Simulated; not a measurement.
# O4Bi2Li2, PBE: a self-consistent calculation at fixed positions

Program: an electronic-structure code (development build), plane waves with its own PAW datasets. The cell is a slab in vacuum. It was generated, and needn't be a real material.

## Input

Lengths are in Å, energies in eV and positions fractional. Keys for the starting density, mixing and convergence are left out.

```yaml
crystal:
  lattice:
    - [5.141785, 0.0, 0.0]
    - [-2.7143, 5.230786, 0.0]
    - [0.0, 0.0, 20.37460703]
  atoms:
    - { symbol: O, position: [0.556042, 0.848113, 0.4308527] }
    - { symbol: O, position: [0.204752, 0.101808, 0.55490219] }
    - { symbol: O, position: [0.590487, 0.681554, 0.5742569] }
    - { symbol: O, position: [0.952645, 0.41646, 0.4574914] }
    - { symbol: Bi, position: [0.135665, 0.802716, 0.41718596] }
    - { symbol: Bi, position: [0.040567, 0.743167, 0.58281404] }
    - { symbol: Li, position: [0.708312, 0.047272, 0.53036268] }
    - { symbol: Li, position: [0.448435, 0.445524, 0.48299536] }
kpoints:
  mp_grid: { grid: [4, 4, 1], shift: [0.0, 0.0, 0.0] }
magnetization:
  spin_polarized: false
scf:
  occupations: { method: fermi_dirac }
  lower_state_search: "off"
hamiltonian:
  pseudopotentials: { kind: paw }
  xc: pbe
efield:
  axis: 3
  dipole_correction: true
basis:
  ecutwfc: 420
```

## Result

- Free energy: -27469.5146 eV per cell, -3433.6893 eV per atom (its zero depends on the PAW datasets)
- Energy extrapolated to zero smearing: -27469.5136 eV per cell
- Valence electrons: 60
- k-points at the start of the run: 10
- Spin: not polarised

Electrons near each atom are the smooth valence density's integral over a sphere (radii in Å: O 0.95, Bi 1.40, Li 1.40). The spheres may overlap, only waves up to 11 Å⁻¹ are summed, and the values aren't ionic charges.

| Atom | Electrons |
|---|---|
| O 1 | 5.52 |
| O 2 | 5.58 |
| O 3 | 5.51 |
| O 4 | 5.45 |
| Bi 5 | 12.75 |
| Bi 6 | 12.88 |
| Li 7 | 2.55 |
| Li 8 | 2.46 |

Long-wave Fourier components of the smooth valence density, as its integral over the cell times exp(-iG·r), in electrons:

| h k l | d, Å | Re | Im |
|---|---|---|---|
| 0 0 1 | 20.375 | -53.6 | 0.88 |
| 0 0 2 | 10.187 | 36.5 | -1.46 |
| 0 0 3 | 6.792 | -14.4 | 1.54 |
| 0 1 0 | 5.231 | 3.77 | 24.6 |
| 0 0 4 | 5.094 | -6.34 | -1.08 |
| 0 1 1 | 5.066 | -3.40 | -21.9 |
| 0 1 -1 | 5.066 | -2.88 | -19.5 |
| 1 -1 0 | 4.664 | -5.28 | -11.6 |
| 0 1 2 | 4.653 | 1.82 | 11.9 |
| 0 1 -2 | 4.653 | 1.08 | 8.99 |
| 1 0 0 | 4.564 | 11.8 | -8.12 |
| 1 -1 1 | 4.546 | 6.96 | 15.8 |
| 1 -1 -1 | 4.546 | 2.06 | 3.35 |
| 1 0 1 | 4.454 | -11.4 | 7.80 |

This state isn't known to be the ground state.
